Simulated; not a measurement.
# N4Sr3Y, RPBE: a self-consistent calculation at fixed positions

Program: an electronic-structure code (development build), plane waves with its own PAW datasets. The cell is a crystal's, with a point defect. It was generated, and needn't be a real material.

## Input

Lengths are in Å, energies in eV and positions fractional. Keys for the starting density, mixing and convergence are left out.

```yaml
crystal:
  lattice:
    - [-0.01436, 3.774873, -0.04639]
    - [6.975076, -1.912805, -0.032062]
    - [0.626917, 0.079505, -6.527393]
  atoms:
    - { symbol: "N", position: [0.019979, 0.039683, 0.906195] }
    - { symbol: "N", position: [0.965068, 0.96174, 0.088351] }
    - { symbol: Sr, position: [0.354431, 0.702235, 0.914502] }
    - { symbol: Sr, position: [0.660795, 0.286951, 0.084873] }
    - { symbol: "N", position: [0.243775, 0.491274, 0.232577] }
    - { symbol: "N", position: [0.757416, 0.518234, 0.764634] }
    - { symbol: "Y", position: [0.15159, 0.309117, 0.602558] }
    - { symbol: Sr, position: [0.841347, 0.699973, 0.396397] }
kpoints:
  mp_grid: { grid: [5, 3, 3], shift: [0.0, 0.5, 0.0] }
magnetization:
  spin_polarized: false
scf:
  occupations: { method: methfessel_paxton, width: 0.1354 }
  lower_state_search: "off"
hamiltonian:
  pseudopotentials: { kind: paw }
  xc: rpbe
total_charge: 2
basis:
  ecutwfc: 420
```

## Result

- Free energy: -16070.3996 eV per cell, -2008.8000 eV per atom (its zero depends on the PAW datasets)
- Energy extrapolated to zero smearing: -16070.4010 eV per cell
- Valence electrons: 59
- k-points at the start of the run: 23
- Spin: not polarised

Electrons near each atom are the smooth valence density's integral over a sphere (radii in Å: N 1.02, Sr 1.40, Y 1.40). The spheres may overlap, only waves up to 11 Å⁻¹ are summed, and the values aren't ionic charges.

| Atom | Electrons |
|---|---|
| N 1 | 5.14 |
| N 2 | 5.14 |
| Sr 3 | 8.11 |
| Sr 4 | 8.08 |
| N 5 | 4.61 |
| N 6 | 4.62 |
| Y 7 | 8.63 |
| Sr 8 | 8.05 |

Long-wave Fourier components of the smooth valence density, as its integral over the cell times exp(-iG·r), in electrons:

| h k l | d, Å | Re | Im |
|---|---|---|---|
| 0 1 0 | 6.930 | -11.2 | -0.52 |
| 0 0 1 | 6.521 | 9.15 | 0.58 |
| 0 1 1 | 5.016 | 8.88 | -0.18 |
| 0 1 -1 | 4.521 | 5.00 | 0.75 |
| 1 -1 0 | 3.651 | 7.58 | 1.84 |
| 1 0 0 | 3.632 | 7.97 | 0.32 |
| 0 2 0 | 3.465 | -3.99 | -0.18 |
| 0 0 2 | 3.260 | 2.94 | -0.51 |
| 1 0 1 | 3.244 | -1.38 | 0.94 |
| 0 2 1 | 3.200 | 6.48 | -1.10 |
| 1 -1 -1 | 3.190 | -2.87 | -0.28 |
| 1 -1 1 | 3.181 | -6.69 | 0.65 |
| 1 0 -1 | 3.106 | -6.54 | 0.53 |
| 0 1 2 | 3.075 | -8.66 | -0.01 |

This state isn't known to be the ground state.
